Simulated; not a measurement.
# SBi, HSE06: a self-consistent calculation at fixed positions

Program: an electronic-structure code (development build), plane waves with its own PAW datasets. The cell is a known structure type with other elements put in, at an estimated volume. It was generated, and needn't be a real material.

## Input

Lengths are in Å, energies in eV and positions fractional. Keys for the starting density, mixing and convergence are left out.

```yaml
crystal:
  lattice:
    - [0.0, 3.084812, 3.084812]
    - [3.084812, 0.0, 3.084812]
    - [3.084812, 3.084812, 0.0]
  atoms:
    - { symbol: S, position: [0.0, 0.0, 0.0] }
    - { symbol: Bi, position: [0.5, 0.5, 0.5] }
kpoints:
  mp_grid: { grid: [3, 3, 3], shift: [0, 0, 0] }
magnetization:
  spin_polarized: false
scf:
  occupations: { method: fermi_dirac }
hamiltonian:
  pseudopotentials: { kind: paw }
  xc: hse06
basis:
  ecutwfc: 420
```

## Result

The hybrid ran on the mesh above. Its free energy and density were then corrected to a 5×5×5 mesh, by adding the change that a PBE run showed between the two meshes.

- Free energy: -13302.5185 eV per cell, -6651.2592 eV per atom (its zero depends on the PAW datasets)
- Valence electrons: 21
- k-points at the start of the run: 4
- Spin: not polarised

Electrons near each atom are the smooth valence density's integral over a sphere (radii in Å: S 1.32, Bi 1.40). The spheres may overlap, only waves up to 11 Å⁻¹ are summed, and the values aren't ionic charges.

| Atom | Electrons |
|---|---|
| S 1 | 5.11 |
| Bi 2 | 12.52 |

Long-wave Fourier components of the smooth valence density, as its integral over the cell times exp(-iG·r), in electrons:

| h k l | d, Å | Re | Im |
|---|---|---|---|
| 0 0 1 | 3.562 | -5.82 | 0.00 |
| 0 1 0 | 3.562 | -5.82 | 0.00 |
| 1 0 0 | 3.562 | -5.82 | 0.00 |
| 1 1 1 | 3.562 | -5.82 | 0.00 |
| 0 1 1 | 3.085 | 10.8 | 0.00 |
| 1 0 1 | 3.085 | 10.8 | 0.00 |
| 1 1 0 | 3.085 | 10.8 | 0.00 |
| 0 1 -1 | 2.181 | 6.26 | 0.00 |
| 1 0 -1 | 2.181 | 6.26 | 0.00 |
| 1 1 2 | 2.181 | 6.26 | 0.00 |
| 1 -1 0 | 2.181 | 6.26 | 0.00 |
| 1 2 1 | 2.181 | 6.26 | 0.00 |
| 2 1 1 | 2.181 | 6.26 | 0.00 |
| 0 1 2 | 1.860 | -3.39 | 0.00 |

This state isn't known to be the ground state.
